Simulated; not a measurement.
# Cs2FeF6Na, r2SCAN +U: a self-consistent calculation at fixed positions

Program: an electronic-structure code (development build), plane waves with its own PAW datasets. The cell is a slab in vacuum. It was generated, and needn't be a real material.

## Input

Lengths are in Å, energies in eV and positions fractional. Keys for the starting density, mixing and convergence are left out.

```yaml
crystal:
  lattice:
    - [10.957791, 0.0, 0.0]
    - [-1.826926, 6.005208, 0.0]
    - [0.0, 0.0, 19.13362979]
  atoms:
    - { symbol: Cs, position: [0.855653, 0.466959, 0.54317418] }
    - { symbol: Cs, position: [0.594976, 0.856465, 0.48656571] }
    - { symbol: Fe, position: [0.957488, 0.034863, 0.44424399], spin: 4.0 }
    - { symbol: F, position: [0.059056, 0.301124, 0.48007373] }
    - { symbol: F, position: [0.357624, 0.458918, 0.54988799] }
    - { symbol: F, position: [0.356356, 0.986944, 0.55575601] }
    - { symbol: F, position: [0.061583, 0.865382, 0.4754403] }
    - { symbol: F, position: [0.862114, 0.982284, 0.53508076] }
    - { symbol: F, position: [0.574049, 0.346164, 0.49717691] }
    - { symbol: Na, position: [0.213283, 0.646003, 0.51530616] }
kpoints:
  mp_grid: { grid: [2, 3, 1], shift: [0.5, 0.5, 0.0] }
magnetization:
  spin_polarized: true
scf:
  occupations: { method: fermi_dirac }
hamiltonian:
  pseudopotentials: { kind: paw }
  xc: r2scan
  hubbard:
    projectors: all-electron-ortho-atomic
    sites: [{ species: Fe, l: d, u_eff: 5.75 }]
efield:
  axis: 3
  dipole_correction: true
  amplitude: -0.155
basis:
  ecutwfc: 500
```

## Result

- Free energy: -22205.3258 eV per cell, -2220.5326 eV per atom (its zero depends on the PAW datasets)
- Energy extrapolated to zero smearing: -22205.2743 eV per cell
- Valence electrons: 85
- k-points at the start of the run: 3
- Spin: collinear
- Total spin moment of the cell: about 3.0 μB

Electrons near each atom are the smooth valence density's integral over a sphere (radii in Å: Cs 1.40, Fe 1.40, F 0.96, Na 1.40). The spheres may overlap, only waves up to 11 Å⁻¹ are summed, and the values aren't ionic charges. The spin moments are the program's own, from other spheres that don't overlap.

| Atom | Electrons | Spin moment, μB |
|---|---|---|
| Cs 1 | 6.68 | 0.00 |
| Cs 2 | 6.67 | 0.00 |
| Fe 3 | 15.52 | 3.25 |
| F 4 | 6.75 | 0.05 |
| F 5 | 6.52 | -0.41 |
| F 6 | 6.52 | -0.41 |
| F 7 | 6.73 | 0.05 |
| F 8 | 6.71 | 0.02 |
| F 9 | 6.60 | -0.19 |
| Na 10 | 8.18 | 0.00 |

Eigenvalues of the Hubbard occupation matrices (spin up; spin down):

- Fe 3 3d: 0.99 0.99 0.99 1.00 1.00; 0.03 0.04 0.07 0.09 0.99

Long-wave Fourier components of the smooth valence density, as the integral over the cell of the density times exp(-iG·r), in electrons:

| h k l | d, Å | Re | Im |
|---|---|---|---|
| 0 0 1 | 19.134 | -81.7 | 1.31 |
| 1 0 0 | 10.483 | 17.1 | -1.53 |
| 0 0 2 | 9.567 | 72.2 | -2.34 |
| 1 0 1 | 9.194 | -13.6 | -4.96 |
| 1 0 -1 | 9.194 | -19.0 | 8.13 |
| 1 0 2 | 7.067 | 8.98 | 10.4 |
| 1 0 -2 | 7.067 | 18.8 | -13.9 |
| 0 0 3 | 6.378 | -58.4 | 2.92 |
| 1 -1 0 | 6.021 | 9.29 | 9.27 |
| 0 1 0 | 6.005 | 12.1 | -0.64 |
| 1 -1 1 | 5.744 | -5.95 | -14.2 |
| 1 -1 -1 | 5.744 | -11.3 | -3.61 |
| 0 1 1 | 5.730 | -11.9 | -5.11 |
| 0 1 -1 | 5.730 | -10.3 | 6.05 |

This state isn't known to be the ground state.
